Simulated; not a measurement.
# Zr4N4Se2, PBE: a self-consistent calculation at fixed positions

Program: an electronic-structure code (development build), plane waves with its own PAW datasets. The cell is a known structure type with other elements put in, then strained and with its atoms displaced. It was generated, and needn't be a real material.

## Input

Lengths are in Å, energies in eV and positions fractional. Keys for the starting density, mixing and convergence are left out.

```yaml
crystal:
  lattice:
    - [3.739829, 0.008058, -0.038476]
    - [-1.862936, 3.19747, 0.023152]
    - [-0.13658, 0.016043, 13.231356]
  atoms:
    - { symbol: Zr, position: [0.300477, 0.638953, 0.906934] }
    - { symbol: Zr, position: [0.64494, 0.321444, 0.389687] }
    - { symbol: Zr, position: [0.351887, 0.687007, 0.610708] }
    - { symbol: Zr, position: [0.658743, 0.315536, 0.104836] }
    - { symbol: "N", position: [0.349969, 0.649828, 0.082427] }
    - { symbol: "N", position: [0.705912, 0.377877, 0.575083] }
    - { symbol: "N", position: [0.370987, 0.681318, 0.42241] }
    - { symbol: "N", position: [0.637578, 0.329747, 0.912456] }
    - { symbol: Se, position: [0.004054, 0.011933, 0.252944] }
    - { symbol: Se, position: [0.008179, 0.006615, 0.749951] }
kpoints:
  mp_grid: { grid: [6, 6, 2], shift: [0.0, 0.5, 0.5] }
magnetization:
  spin_polarized: false
scf:
  occupations: { method: fermi_dirac }
  lower_state_search: "off"
hamiltonian:
  pseudopotentials: { kind: paw }
  xc: pbe
basis:
  ecutwfc: 420
```

## Result

- Free energy: -29223.9731 eV per cell, -2922.3973 eV per atom (its zero depends on the PAW datasets)
- Energy extrapolated to zero smearing: -29223.9609 eV per cell
- Valence electrons: 100
- k-points at the start of the run: 36
- Spin: not polarised

Electrons near each atom are the smooth valence density's integral over a sphere (radii in Å: Zr 1.40, N 1.02, Se 1.40). The spheres may overlap, only waves up to 11 Å⁻¹ are summed, and the values aren't ionic charges.

| Atom | Electrons |
|---|---|
| Zr 1 | 10.19 |
| Zr 2 | 10.15 |
| Zr 3 | 10.05 |
| Zr 4 | 10.12 |
| N 5 | 4.95 |
| N 6 | 4.87 |
| N 7 | 4.90 |
| N 8 | 4.92 |
| Se 9 | 15.25 |
| Se 10 | 15.20 |

Long-wave Fourier components of the smooth valence density, as the integral over the cell of the density times exp(-iG·r), in electrons:

| h k l | d, Å | Re | Im |
|---|---|---|---|
| 0 0 1 | 13.229 | 0.41 | -0.57 |
| 0 0 2 | 6.615 | -9.36 | 0.29 |
| 0 0 3 | 4.410 | 2.67 | 0.43 |
| 0 0 4 | 3.307 | -5.75 | 0.45 |
| 1 0 0 | 3.235 | 1.44 | -0.92 |
| 1 -1 0 | 3.223 | 4.27 | 0.58 |
| 0 1 0 | 3.201 | 2.74 | -1.58 |
| 1 0 -1 | 3.155 | -6.79 | -3.38 |
| 1 -1 -1 | 3.145 | 5.30 | 0.68 |
| 1 0 1 | 3.131 | 7.71 | -0.15 |
| 1 -1 1 | 3.118 | -6.17 | 0.23 |
| 0 1 1 | 3.113 | -9.01 | -2.24 |
| 0 1 -1 | 3.110 | 6.44 | -0.65 |
| 1 0 -2 | 2.925 | -29.0 | 0.06 |

This state isn't known to be the ground state.
